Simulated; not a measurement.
# TaSc2Ag3Sn3, r2SCAN: a self-consistent calculation at fixed positions

Program: an electronic-structure code (development build), plane waves with its own PAW datasets. The cell is a crystal's, with a point defect. It was generated, and needn't be a real material.

## Input

Lengths are in Å, energies in eV and positions fractional. Keys for the starting density, mixing and convergence are left out.

```yaml
crystal:
  lattice:
    - [3.493532, 6.106191, -0.001003]
    - [-3.467612, 6.091225, 0.014484]
    - [-0.009489, 0.004769, 4.327235]
  atoms:
    - { symbol: Ta, position: [0.506653, 0.486862, 0.495516] }
    - { symbol: Sc, position: [0.39432, 0.998302, 0.495005] }
    - { symbol: Sc, position: [0.967974, 0.587765, 0.520459] }
    - { symbol: Ag, position: [0.22057, 0.767603, 0.980508] }
    - { symbol: Ag, position: [0.790227, 0.993819, 0.978148] }
    - { symbol: Ag, position: [0.030025, 0.236366, 0.962926] }
    - { symbol: Sn, position: [0.669985, 0.690565, 0.998747] }
    - { symbol: Sn, position: [0.319387, 0.325028, 0.039861] }
    - { symbol: Sn, position: [0.979228, 0.008427, 0.528554] }
kpoints:
  mp_grid: { grid: [3, 3, 4], shift: [0.0, 0.5, 0.5] }
magnetization:
  spin_polarized: false
scf:
  occupations: { method: gaussian, width: 0.0531 }
  lower_state_search: "off"
hamiltonian:
  pseudopotentials: { kind: paw }
  xc: r2scan
basis:
  ecutwfc: 500
```

## Result

- Free energy: -55152.4580 eV per cell, -6128.0509 eV per atom (its zero depends on the PAW datasets)
- Energy extrapolated to zero smearing: -55152.4527 eV per cell
- Valence electrons: 134
- k-points at the start of the run: 18
- Spin: not polarised

Electrons near each atom are the smooth valence density's integral over a sphere (radii in Å: Ta 1.40, Sc 1.40, Ag 1.40, Sn 1.40). The spheres may overlap, only waves up to 11 Å⁻¹ are summed, and the values aren't ionic charges.

| Atom | Electrons |
|---|---|
| Ta 1 | 10.82 |
| Sc 2 | 9.49 |
| Sc 3 | 9.49 |
| Ag 4 | 18.35 |
| Ag 5 | 18.39 |
| Ag 6 | 18.36 |
| Sn 7 | 12.52 |
| Sn 8 | 12.55 |
| Sn 9 | 12.63 |

Long-wave Fourier components of the smooth valence density, as its integral over the cell times exp(-iG·r), in electrons:

| h k l | d, Å | Re | Im |
|---|---|---|---|
| 1 1 0 | 6.099 | 10.5 | -0.07 |
| 1 0 0 | 6.057 | 16.2 | -5.70 |
| 0 1 0 | 6.035 | 13.1 | 4.59 |
| 0 0 1 | 4.327 | 30.7 | 7.46 |
| 1 1 1 | 3.533 | 1.75 | 5.91 |
| 1 0 -1 | 3.526 | 10.7 | -9.16 |
| 1 1 -1 | 3.525 | -3.26 | -1.87 |
| 0 1 1 | 3.525 | 5.46 | 2.98 |
| 2 1 0 | 3.517 | 1.27 | -10.4 |
| 1 0 1 | 3.516 | 6.22 | 6.58 |
| 0 1 -1 | 3.508 | 7.64 | -5.55 |
| 1 2 0 | 3.504 | 7.53 | 16.1 |
| 1 -1 0 | 3.481 | 18.7 | 15.8 |
| 2 2 0 | 3.049 | 5.73 | 13.9 |

This state isn't known to be the ground state.
